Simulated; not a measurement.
# O3Na6Ag2, r2SCAN: a self-consistent calculation at fixed positions

Program: an electronic-structure code (development build), plane waves with its own PAW datasets. The cell is a crystal's, with a point defect. It was generated, and needn't be a real material.

## Input

Lengths are in Å, energies in eV and positions fractional. Keys for the starting density, mixing and convergence are left out.

```yaml
crystal:
  lattice:
    - [-0.102524, -0.053526, 6.048692]
    - [5.439198, 0.033436, -0.094514]
    - [2.804297, 5.544642, -3.120947]
  atoms:
    - { symbol: O, position: [0.150024, 0.154153, 0.269245] }
    - { symbol: O, position: [0.33898, 0.418906, 0.719015] }
    - { symbol: O, position: [0.627965, 0.600617, 0.281231] }
    - { symbol: Na, position: [0.249134, 0.49887, 0.006788] }
    - { symbol: Na, position: [0.737263, 0.518146, 0.98353] }
    - { symbol: Ag, position: [0.009474, 0.001562, 0.996507] }
    - { symbol: Ag, position: [0.490543, 0.01403, 0.00805] }
    - { symbol: Na, position: [0.506391, 0.750428, 0.490518] }
    - { symbol: Na, position: [0.004761, 0.209915, 0.529404] }
    - { symbol: Na, position: [0.491959, 0.226857, 0.51805] }
    - { symbol: Na, position: [0.992114, 0.768709, 0.479437] }
kpoints:
  mp_grid: { grid: [4, 4, 3], shift: [0.0, 0.0, 0.0] }
magnetization:
  spin_polarized: false
scf:
  occupations: { method: fermi_dirac, width: 0.0435 }
  lower_state_search: "off"
hamiltonian:
  pseudopotentials: { kind: paw }
  xc: r2scan
total_charge: 2
basis:
  ecutwfc: 500
```

## Result

- Free energy: -25858.6880 eV per cell, -2350.7898 eV per atom (its zero depends on the PAW datasets)
- Energy extrapolated to zero smearing: -25858.6879 eV per cell
- Valence electrons: 108
- k-points at the start of the run: 26
- Spin: not polarised

Electrons near each atom are the smooth valence density's integral over a sphere (radii in Å: O 0.95, Na 1.40, Ag 1.40). The spheres may overlap, only waves up to 11 Å⁻¹ are summed, and the values aren't ionic charges.

| Atom | Electrons |
|---|---|
| O 1 | 5.53 |
| O 2 | 5.52 |
| O 3 | 5.52 |
| Na 4 | 8.34 |
| Na 5 | 8.24 |
| Ag 6 | 17.88 |
| Ag 7 | 18.01 |
| Na 8 | 8.33 |
| Na 9 | 8.29 |
| Na 10 | 8.39 |
| Na 11 | 8.34 |

Long-wave Fourier components of the smooth valence density, as its integral over the cell times exp(-iG·r), in electrons:

| h k l | d, Å | Re | Im |
|---|---|---|---|
| 0 0 1 | 5.500 | 14.6 | -5.03 |
| 1 0 -1 | 5.338 | -2.73 | 0.03 |
| 1 0 0 | 5.259 | -4.26 | -7.46 |
| 0 1 1 | 4.897 | 19.2 | -4.75 |
| 0 1 0 | 4.851 | 14.1 | -4.67 |
| 1 -1 -1 | 4.113 | -0.42 | 1.76 |
| 1 1 0 | 3.975 | -0.70 | -5.64 |
| 1 -1 -2 | 3.327 | -13.7 | -7.71 |
| 1 -1 0 | 3.261 | 18.0 | -1.01 |
| 1 1 -1 | 3.226 | 11.3 | -2.25 |
| 1 1 1 | 3.217 | -12.3 | 2.39 |
| 1 0 -2 | 3.160 | 6.04 | 0.47 |
| 1 0 1 | 3.111 | 3.08 | -2.14 |
| 0 1 2 | 3.057 | 12.4 | 2.16 |

This state isn't known to be the ground state.
